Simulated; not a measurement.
# V2F2Nd2, r2SCAN +U: a self-consistent calculation at fixed positions

Program: an electronic-structure code (development build), plane waves with its own PAW datasets. The cell is a known structure type with other elements put in, at an estimated volume. It was generated, and needn't be a real material.

## Input

Lengths are in Å, energies in eV and positions fractional. Keys for the starting density, mixing and convergence are left out.

```yaml
crystal:
  lattice:
    - [3.732631, 0.0, 0.0]
    - [0.0, 3.732631, 0.0]
    - [0.0, 0.0, 6.553639]
  atoms:
    - { symbol: V, position: [0.25, 0.25, 0.6486], spin: 2.0 }
    - { symbol: V, position: [0.75, 0.75, 0.3514], spin: 2.0 }
    - { symbol: F, position: [0.75, 0.25, 0.0] }
    - { symbol: F, position: [0.25, 0.75, 0.0] }
    - { symbol: Nd, position: [0.25, 0.25, 0.23007], spin: 3.0 }
    - { symbol: Nd, position: [0.75, 0.75, 0.76993], spin: 3.0 }
kpoints:
  mp_grid: { grid: [5, 5, 3], shift: [0.0, 0.0, 0.5] }
magnetization:
  spin_polarized: true
scf:
  occupations: { method: fermi_dirac }
hamiltonian:
  pseudopotentials: { kind: paw }
  xc: r2scan
  hubbard:
    projectors: atomic
    sites:
      - { species: Nd, l: f, u_eff: 7.12 }
      - { species: V, l: d, u_eff: 3.23 }
    double_counting: amf
basis:
  ecutwfc: 500
```

## Result

- Free energy: -22158.5225 eV per cell, -3693.0871 eV per atom (its zero depends on the PAW datasets)
- Energy extrapolated to zero smearing: -22158.4914 eV per cell
- Valence electrons: 68
- k-points at the start of the run: 38 (the crystal's symmetry wasn't imposed)
- Spin: collinear
- Total spin moment of the cell: about 1.5 μB

Electrons near each atom are the smooth valence density's integral over a sphere (radii in Å: V 1.40, F 0.96, Nd 1.40). The spheres may overlap, only waves up to 11 Å⁻¹ are summed, and the values aren't ionic charges. The spin moments are the program's own, from other spheres that don't overlap.

| Atom | Electrons | Spin moment, μB |
|---|---|---|
| V 1 | 12.24 | 0.37 |
| V 2 | 12.23 | 0.39 |
| F 3 | 6.81 | 0.01 |
| F 4 | 6.81 | 0.01 |
| Nd 5 | 12.09 | 0.06 |
| Nd 6 | 12.09 | 0.06 |

Long-wave Fourier components of the smooth valence density, as its integral over the cell times exp(-iG·r), in electrons:

| h k l | d, Å | Re | Im |
|---|---|---|---|
| 0 0 1 | 6.554 | 2.15 | 0.00 |
| 0 0 2 | 3.277 | -8.13 | 0.00 |
| 0 1 1 | 3.244 | -0.56 | -0.01 |
| 0 1 -1 | 3.244 | 0.56 | 0.01 |
| 1 0 1 | 3.244 | -0.49 | 0.00 |
| 1 0 -1 | 3.244 | 0.49 | 0.00 |
| 1 1 0 | 2.639 | -16.5 | -0.01 |
| 1 -1 0 | 2.639 | 16.4 | 0.00 |
| 0 1 2 | 2.462 | -16.4 | 0.01 |
| 0 1 -2 | 2.462 | 16.4 | 0.01 |
| 1 0 2 | 2.462 | -16.4 | 0.03 |
| 1 0 -2 | 2.462 | 16.5 | -0.01 |
| 1 1 1 | 2.448 | 16.8 | 0.01 |
| 1 1 -1 | 2.448 | 16.9 | 0.03 |

A later search on this cell and these settings reached a state 1.7 meV per atom lower, so the state above isn't the ground state. An open f shell has many self-consistent states, and a run often ends in a higher one.
